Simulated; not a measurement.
# Zr2Al4C5, a composed functional: a self-consistent calculation at fixed positions

Program: an electronic-structure code (development build), plane waves with its own PAW datasets. The cell is a known structure type with other elements put in, at an estimated volume, with no exact symmetry. It was generated, and needn't be a real material.

## Input

Lengths are in Å, energies in eV and positions fractional. Keys for the starting density, mixing and convergence are left out.

```yaml
crystal:
  lattice:
    - [3.22431214, 0.0635824, 0.0050556]
    - [-1.5570922, 2.86761604, -0.04009409]
    - [-1.57302886, 0.75643177, 14.11002415]
  atoms:
    - { symbol: Zr, position: [0.62724, 0.355041, 0.891831] }
    - { symbol: Al, position: [0.192579, 0.837068, 0.527911] }
    - { symbol: Al, position: [0.366439, 0.609915, 0.055815] }
    - { symbol: C, position: [0.995681, 0.983748, 0.995332] }
    - { symbol: C, position: [0.271783, 0.725265, 0.797296] }
    - { symbol: Al, position: [0.055267, 0.940769, 0.210056] }
    - { symbol: Zr, position: [0.904465, 0.088849, 0.693152] }
    - { symbol: C, position: [0.524975, 0.452496, 0.596084] }
    - { symbol: C, position: [0.40417, 0.618429, 0.195818] }
    - { symbol: Al, position: [0.408163, 0.511689, 0.349177] }
    - { symbol: C, position: [0.105337, 0.852329, 0.385932] }
kpoints:
  mp_grid: { grid: [6, 6, 2], shift: [0.0, 0.5, 0.5] }
magnetization:
  spin_polarized: false
scf:
  occupations: { method: cold, width: 0.177 }
  lower_state_search: "off"
hamiltonian:
  pseudopotentials: { kind: paw }
  xc: { exchange: { rpbe: 0.22, b88: 0.78 }, correlation: pbesol }
basis:
  ecutwfc: 420
```

## Result

- Free energy: -11843.0129 eV per cell, -1076.6375 eV per atom (its zero depends on the PAW datasets)
- Energy extrapolated to zero smearing: -11843.0131 eV per cell
- Valence electrons: 56
- k-points at the start of the run: 36
- Spin: not polarised

Electrons near each atom are the smooth valence density's integral over a sphere (radii in Å: Zr 1.40, Al 1.40, C 1.06). The spheres may overlap, only waves up to 11 Å⁻¹ are summed, and the values aren't ionic charges.

| Atom | Electrons |
|---|---|
| Zr 1 | 10.28 |
| Al 2 | 2.61 |
| Al 3 | 2.82 |
| C 4 | 3.93 |
| C 5 | 3.84 |
| Al 6 | 3.16 |
| Zr 7 | 10.25 |
| C 8 | 3.92 |
| C 9 | 4.20 |
| Al 10 | 3.00 |
| C 11 | 4.01 |

Long-wave Fourier components of the smooth valence density, as its integral over the cell times exp(-iG·r), in electrons:

| h k l | d, Å | Re | Im |
|---|---|---|---|
| 0 0 1 | 14.121 | 4.06 | 12.4 |
| 0 0 2 | 7.061 | -4.97 | 2.40 |
| 0 0 3 | 4.707 | 4.08 | 4.04 |
| 0 0 4 | 3.530 | -5.37 | 8.22 |
| 0 1 0 | 2.895 | 0.56 | -1.11 |
| 0 1 1 | 2.861 | 4.73 | -0.27 |
| 1 0 0 | 2.856 | 0.20 | 1.33 |
| 1 0 -1 | 2.841 | 3.46 | 0.94 |
| 0 0 5 | 2.824 | 1.02 | -0.20 |
| 0 1 -1 | 2.813 | -8.65 | -3.37 |
| 1 -1 -1 | 2.762 | -0.48 | -1.83 |
| 1 0 1 | 2.758 | -8.33 | 2.78 |
| 1 -1 0 | 2.753 | 4.35 | -0.87 |
| 1 0 -2 | 2.721 | -1.05 | 2.77 |

This state isn't known to be the ground state.
